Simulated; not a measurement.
# Co4Ti2, HSE06: a self-consistent calculation at fixed positions

Program: an electronic-structure code (development build), plane waves with its own PAW datasets. The cell is strained, with displaced atoms. It was generated, and needn't be a real material.

## Input

Lengths are in Å, energies in eV and positions fractional. Keys for the starting density, mixing and convergence are left out.

```yaml
crystal:
  lattice:
    - [-0.051815, 3.344425, 3.250294]
    - [3.331233, -0.005709, 3.204188]
    - [3.343155, 3.310242, -0.017631]
  atoms:
    - { symbol: Co, position: [0.628526, 0.629264, 0.622663] }
    - { symbol: Co, position: [0.116766, 0.621874, 0.640003] }
    - { symbol: Co, position: [0.63905, 0.613616, 0.121443] }
    - { symbol: Co, position: [0.619488, 0.12623, 0.638673] }
    - { symbol: Ti, position: [0.016701, 0.987263, 0.981329] }
    - { symbol: Ti, position: [0.24278, 0.254565, 0.261414] }
kpoints:
  mp_grid: { grid: [3, 3, 3], shift: [0, 0, 0] }
magnetization:
  spin_polarized: false
scf:
  occupations: { method: fermi_dirac }
hamiltonian:
  pseudopotentials: { kind: paw }
  xc: hse06
basis:
  ecutwfc: 420
```

## Result

The hybrid ran on the mesh above. Its free energy and density were then corrected to a 5×5×5 mesh, by adding the change that a PBE run showed between the two meshes.

- Free energy: -25492.4923 eV per cell, -4248.7487 eV per atom (its zero depends on the PAW datasets)
- Valence electrons: 92
- k-points at the start of the run: 14
- Spin: not polarised

Electrons near each atom are the smooth valence density's integral over a sphere (radii in Å: Co 1.39, Ti 1.40). The spheres may overlap, only waves up to 11 Å⁻¹ are summed, and the values aren't ionic charges.

| Atom | Electrons |
|---|---|
| Co 1 | 17.26 |
| Co 2 | 17.26 |
| Co 3 | 17.25 |
| Co 4 | 17.25 |
| Ti 5 | 10.95 |
| Ti 6 | 10.90 |

Long-wave Fourier components of the smooth valence density, as its integral over the cell times exp(-iG·r), in electrons:

| h k l | d, Å | Re | Im |
|---|---|---|---|
| 1 0 0 | 3.871 | -9.70 | 11.7 |
| 0 0 1 | 3.819 | -10.1 | 14.2 |
| 0 1 0 | 3.799 | -12.3 | 11.3 |
| 1 1 1 | 3.792 | -11.3 | -10.1 |
| 0 1 1 | 3.362 | -1.28 | 2.27 |
| 1 0 1 | 3.330 | 0.67 | 0.29 |
| 1 1 0 | 3.236 | -2.17 | -0.34 |
| 1 -1 0 | 2.380 | 11.3 | -3.16 |
| 1 0 -1 | 2.354 | 11.3 | -0.07 |
| 1 1 2 | 2.352 | 11.0 | -2.47 |
| 2 1 1 | 2.330 | 11.3 | -0.98 |
| 0 1 -1 | 2.311 | 11.1 | -0.57 |
| 1 2 1 | 2.309 | 11.1 | 2.67 |
| 1 -1 -1 | 2.038 | 16.9 | 17.4 |

This state isn't known to be the ground state.
